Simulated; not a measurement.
# SbCa4, PBE: a self-consistent calculation at fixed positions

Program: an electronic-structure code (development build), plane waves with its own PAW datasets. The system is an isolated atom, molecule or cluster in a periodic box.

## Input

Lengths are in Å, energies in eV and positions fractional. Keys for the starting density, mixing and convergence are left out.

```yaml
crystal:
  lattice:
    - [17.354161, 0.0, 0.0]
    - [0.0, 17.354161, 0.0]
    - [0.0, 0.0, 17.354161]
  atoms:
    - { symbol: Sb, position: [0.5, 0.5, 0.5] }
    - { symbol: Ca, position: [0.675364919, 0.5, 0.5] }
    - { symbol: Ca, position: [0.5, 0.324635081, 0.5] }
    - { symbol: Ca, position: [0.5, 0.5, 0.324635081] }
    - { symbol: Ca, position: [0.324635081, 0.5, 0.5] }
kpoints:
  mp_grid: { grid: [1, 1, 1], shift: [0.0, 0.0, 0.0] }
magnetization:
  spin_polarized: true
scf:
  occupations: { method: fermi_dirac }
hamiltonian:
  pseudopotentials: { kind: paw }
  xc: pbe
basis:
  ecutwfc: 420
```

## Result

- Free energy: -13747.3959 eV per cell, -2749.4792 eV per atom (its zero depends on the PAW datasets)
- Energy extrapolated to zero smearing: -13747.3073 eV per cell
- Valence electrons: 55
- k-points at the start of the run: 1
- Spin: collinear
- Total spin moment of the cell: about -2.5 μB

Electrons near each atom are the smooth valence density's integral over a sphere (radii in Å: Sb 1.40, Ca 1.40). The spheres may overlap, only waves up to 11 Å⁻¹ are summed, and the values aren't ionic charges. The spin moments are the program's own, from other spheres that don't overlap.

| Atom | Electrons | Spin moment, μB |
|---|---|---|
| Sb 1 | 13.20 | -0.14 |
| Ca 2 | 8.29 | -0.10 |
| Ca 3 | 8.29 | -0.09 |
| Ca 4 | 8.29 | -0.09 |
| Ca 5 | 8.29 | -0.10 |

Long-wave Fourier components of the smooth valence density, as its integral over the cell times exp(-iG·r), in electrons:

| h k l | d, Å | Re | Im |
|---|---|---|---|
| 0 0 1 | 17.354 | -48.3 | -8.67 |
| 0 1 0 | 17.354 | -48.3 | -8.67 |
| 1 0 0 | 17.354 | -43.0 | 0.00 |
| 0 1 1 | 12.271 | 41.9 | 16.8 |
| 0 1 -1 | 12.271 | 42.0 | 0.00 |
| 1 0 1 | 12.271 | 36.8 | 8.38 |
| 1 0 -1 | 12.271 | 36.8 | -8.38 |
| 1 1 0 | 12.271 | 36.8 | 8.38 |
| 1 -1 0 | 12.271 | 36.8 | -8.38 |
| 1 1 1 | 10.019 | -31.0 | -16.3 |
| 1 1 -1 | 10.019 | -31.1 | 0.00 |
| 1 -1 1 | 10.019 | -31.1 | 0.00 |
| 1 -1 -1 | 10.019 | -31.0 | 16.3 |
| 0 0 2 | 8.677 | 35.7 | 7.33 |

This state isn't known to be the ground state.
